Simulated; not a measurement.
# Au2Sm2, PBE: a self-consistent calculation at fixed positions

Program: an electronic-structure code (development build), plane waves with its own PAW datasets. The cell is strained, with displaced atoms. It was generated, and needn't be a real material.

## Input

Lengths are in Å, energies in eV and positions fractional. Keys for the starting density, mixing and convergence are left out.

```yaml
crystal:
  lattice:
    - [3.590609, 0.025662, -3.583901]
    - [0.030075, 3.631739, 0.004413]
    - [3.595722, 0.034488, 3.589013]
  atoms:
    - { symbol: Au, position: [0.033198, 0.961647, 0.978744] }
    - { symbol: Au, position: [0.417968, 0.973574, 0.559683] }
    - { symbol: Sm, position: [0.990545, 0.541732, 0.481012], spin: 5.0 }
    - { symbol: Sm, position: [0.490428, 0.557319, 0.01285], spin: 5.0 }
kpoints:
  mp_grid: { grid: [4, 5, 4], shift: [0.0, 0.5, 0.0] }
magnetization:
  spin_polarized: true
scf:
  occupations: { method: fermi_dirac, width: 0.0346 }
hamiltonian:
  pseudopotentials: { kind: paw }
  xc: pbe
basis:
  ecutwfc: 420
```

## Result

- Free energy: -42789.8271 eV per cell, -10697.4568 eV per atom (its zero depends on the PAW datasets)
- Energy extrapolated to zero smearing: -42789.7878 eV per cell
- Valence electrons: 70
- k-points at the start of the run: 42
- Spin: collinear
- Total spin moment of the cell: about 11.9 μB

Electrons near each atom are the smooth valence density's integral over a sphere (radii in Å: Au 1.40, Sm 1.40). The spheres may overlap, only waves up to 11 Å⁻¹ are summed, and the values aren't ionic charges. The spin moments are the program's own, from other spheres that don't overlap.

| Atom | Electrons | Spin moment, μB |
|---|---|---|
| Au 1 | 17.97 | 0.02 |
| Au 2 | 18.00 | 0.01 |
| Sm 3 | 13.87 | 5.54 |
| Sm 4 | 13.89 | 5.55 |

Long-wave Fourier components of the smooth valence density, as its integral over the cell times exp(-iG·r), in electrons:

| h k l | d, Å | Re | Im |
|---|---|---|---|
| 0 0 1 | 5.080 | 1.02 | 5.45 |
| 1 0 0 | 5.073 | 1.73 | -11.2 |
| 0 1 0 | 3.631 | 7.04 | 11.8 |
| 1 0 1 | 3.593 | 6.57 | -0.73 |
| 1 0 -1 | 3.586 | 0.92 | 5.15 |
| 0 1 1 | 2.973 | 0.17 | 9.10 |
| 1 1 0 | 2.967 | 2.39 | -7.71 |
| 1 -1 0 | 2.939 | -0.78 | -8.12 |
| 0 1 -1 | 2.936 | 1.30 | -5.46 |
| 1 1 1 | 2.575 | 33.7 | 1.31 |
| 1 -1 -1 | 2.555 | 29.4 | 6.11 |
| 1 1 -1 | 2.549 | 28.8 | 3.73 |
| 0 0 2 | 2.540 | 31.0 | -3.58 |
| 2 0 0 | 2.537 | 28.5 | 6.20 |

This state isn't known to be the ground state. An open f shell has many self-consistent states, and a run often ends in a higher one.
